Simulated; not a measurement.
# Li6Ag4Ge6, r2SCAN: a self-consistent calculation at fixed positions

Program: an electronic-structure code (development build), plane waves with its own PAW datasets. The cell is strained, with displaced atoms. It was generated, and needn't be a real material.

## Input

Lengths are in Å, energies in eV and positions fractional. Keys for the starting density, mixing and convergence are left out.

```yaml
crystal:
  lattice:
    - [6.036029, 0.175067, 0.012783]
    - [0.175067, 6.282806, -0.175727]
    - [0.012874, -0.17698, 6.350664]
  atoms:
    - { symbol: Li, position: [0.782605, 0.239012, 0.265521] }
    - { symbol: Li, position: [0.271874, 0.761835, 0.772575] }
    - { symbol: Ag, position: [0.028648, 0.947609, 0.964456] }
    - { symbol: Ag, position: [0.505132, 0.020886, 0.522045] }
    - { symbol: Ag, position: [0.488714, 0.492322, 0.005029] }
    - { symbol: Ag, position: [0.973403, 0.513426, 0.563616] }
    - { symbol: Ge, position: [0.275921, 0.260641, 0.247656] }
    - { symbol: Ge, position: [0.235298, 0.236011, 0.775175] }
    - { symbol: Ge, position: [0.716728, 0.75759, 0.74376] }
    - { symbol: Ge, position: [0.727463, 0.720819, 0.244984] }
    - { symbol: Li, position: [0.981976, 0.000253, 0.489175] }
    - { symbol: Li, position: [0.499985, 0.040159, 0.948348] }
    - { symbol: Li, position: [0.490298, 0.499824, 0.506012] }
    - { symbol: Li, position: [0.980797, 0.514724, 0.987311] }
    - { symbol: Ge, position: [0.224912, 0.769193, 0.235836] }
    - { symbol: Ge, position: [0.770616, 0.228354, 0.777473] }
kpoints:
  mp_grid: { grid: [3, 3, 3], shift: [0.0, 0.5, 0.0] }
magnetization:
  spin_polarized: false
scf:
  occupations: { method: fermi_dirac }
  lower_state_search: "off"
hamiltonian:
  pseudopotentials: { kind: paw }
  xc: r2scan
basis:
  ecutwfc: 500
```

## Result

- Free energy: -57463.6477 eV per cell, -3591.4780 eV per atom (its zero depends on the PAW datasets)
- Energy extrapolated to zero smearing: -57463.6032 eV per cell
- Valence electrons: 178
- k-points at the start of the run: 14
- Spin: not polarised

Electrons near each atom are the smooth valence density's integral over a sphere (radii in Å: Li 1.40, Ag 1.40, Ge 1.40). The spheres may overlap, only waves up to 11 Å⁻¹ are summed, and the values aren't ionic charges.

| Atom | Electrons |
|---|---|
| Li 1 | 2.66 |
| Li 2 | 3.20 |
| Ag 3 | 18.39 |
| Ag 4 | 18.32 |
| Ag 5 | 18.34 |
| Ag 6 | 18.24 |
| Ge 7 | 12.89 |
| Ge 8 | 13.06 |
| Ge 9 | 13.17 |
| Ge 10 | 12.89 |
| Li 11 | 2.87 |
| Li 12 | 3.25 |
| Li 13 | 2.82 |
| Li 14 | 3.04 |
| Ge 15 | 13.00 |
| Ge 16 | 13.06 |

Long-wave Fourier components of the smooth valence density, as its integral over the cell times exp(-iG·r), in electrons:

| h k l | d, Å | Re | Im |
|---|---|---|---|
| 0 0 1 | 6.343 | 6.46 | 13.0 |
| 0 1 0 | 6.268 | 1.11 | 3.41 |
| 1 0 0 | 6.029 | -1.98 | -0.61 |
| 0 1 -1 | 4.589 | -18.8 | -2.61 |
| 1 1 0 | 4.474 | -17.5 | 1.06 |
| 1 0 1 | 4.384 | -17.3 | -0.25 |
| 1 0 -1 | 4.356 | 19.9 | -16.1 |
| 0 1 1 | 4.339 | 14.7 | 6.86 |
| 1 -1 0 | 4.226 | 17.4 | -11.1 |
| 1 1 -1 | 3.718 | 45.8 | 8.63 |
| 1 1 1 | 3.597 | 50.4 | -3.85 |
| 1 -1 1 | 3.588 | 37.6 | -9.32 |
| 1 -1 -1 | 3.450 | 48.8 | 3.22 |
| 0 0 2 | 3.172 | -8.51 | -2.54 |

This state isn't known to be the ground state.
